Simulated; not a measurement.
# Tb2O2Te, r2SCAN with spin-orbit coupling: a self-consistent calculation at fixed positions

Program: an electronic-structure code (development build), plane waves with its own PAW datasets. The cell is a known structure type with other elements put in, at an estimated volume. It was generated, and needn't be a real material.

## Input

Lengths are in Å, energies in eV and positions fractional. Keys for the starting density, mixing and convergence are left out.

```yaml
crystal:
  lattice:
    - [0.0, 3.943677, 0.0]
    - [3.943677, 0.0, 0.0]
    - [1.971838, 1.971838, -6.250653]
  atoms:
    - { symbol: Tb, position: [0.34094, 0.34094, 0.31812], spin: 6, spin_axis: [-0.71572, -0.56844, -0.40573] }
    - { symbol: Tb, position: [0.65906, 0.65906, 0.68188], spin: 6, spin_axis: [-0.71572, -0.56844, -0.40573] }
    - { symbol: O, position: [0.25, 0.75, 0.5] }
    - { symbol: O, position: [0.75, 0.25, 0.5] }
    - { symbol: Te, position: [0.0, 0.0, 0.0] }
kpoints:
  mp_grid: { grid: [5, 5, 3], shift: [0.0, 0.0, 0.5] }
magnetization:
  noncollinear: true
  spin_orbit: true
scf:
  occupations: { method: gaussian, width: 0.0282 }
hamiltonian:
  pseudopotentials: { kind: paw_fr }
  xc: r2scan
basis:
  ecutwfc: 500
```

## Result

- Free energy: -28006.0109 eV per cell, -5601.2022 eV per atom (its zero depends on the PAW datasets)
- Energy extrapolated to zero smearing: -28006.0109 eV per cell
- Valence electrons: 66
- k-points at the start of the run: 38
- Spin: spinor wavefunctions
- Total spin moment of the cell: about (-8.5, -6.8, -4.8) μB

Electrons near each atom are the smooth valence density's integral over a sphere (radii in Å: Tb 1.40, O 0.95, Te 1.40). The spheres may overlap, only waves up to 11 Å⁻¹ are summed, and the values aren't ionic charges. The spin moments are the program's own, under a smooth weight round each atom that overlaps its neighbours', so an atom can show some of a neighbour's spin and they needn't add up to the total.

| Atom | Electrons | Spin moment (x, y, z), μB |
|---|---|---|
| Tb 1 | 16.76 | -4.10, -3.26, -2.33 |
| Tb 2 | 16.76 | -4.10, -3.26, -2.33 |
| O 3 | 5.77 | -0.14, -0.11, -0.08 |
| O 4 | 5.77 | -0.14, -0.11, -0.08 |
| Te 5 | 14.25 | 0.00, 0.00, 0.00 |

Long-wave Fourier components of the smooth valence density, as its integral over the cell times exp(-iG·r), in electrons:

| h k l | d, Å | Re | Im |
|---|---|---|---|
| 0 0 1 | 6.251 | -11.1 | 0.00 |
| 0 1 0 | 3.761 | -3.13 | 0.00 |
| 1 0 0 | 3.761 | -3.13 | 0.00 |
| 0 1 1 | 3.761 | -3.13 | 0.00 |
| 1 0 1 | 3.761 | -3.13 | 0.00 |
| 0 0 2 | 3.125 | 3.62 | 0.00 |
| 0 1 -1 | 2.864 | 31.0 | 0.00 |
| 1 0 -1 | 2.864 | 31.0 | 0.00 |
| 0 1 2 | 2.864 | 31.0 | 0.00 |
| 1 0 2 | 2.864 | 31.0 | 0.00 |
| 1 -1 0 | 2.789 | 21.7 | 0.00 |
| 1 1 1 | 2.789 | 21.8 | 0.00 |
| 1 1 0 | 2.547 | 7.76 | 0.00 |
| 1 -1 1 | 2.547 | 7.75 | 0.00 |

This state isn't known to be the ground state. An open f shell has many self-consistent states, and a run often ends in a higher one.
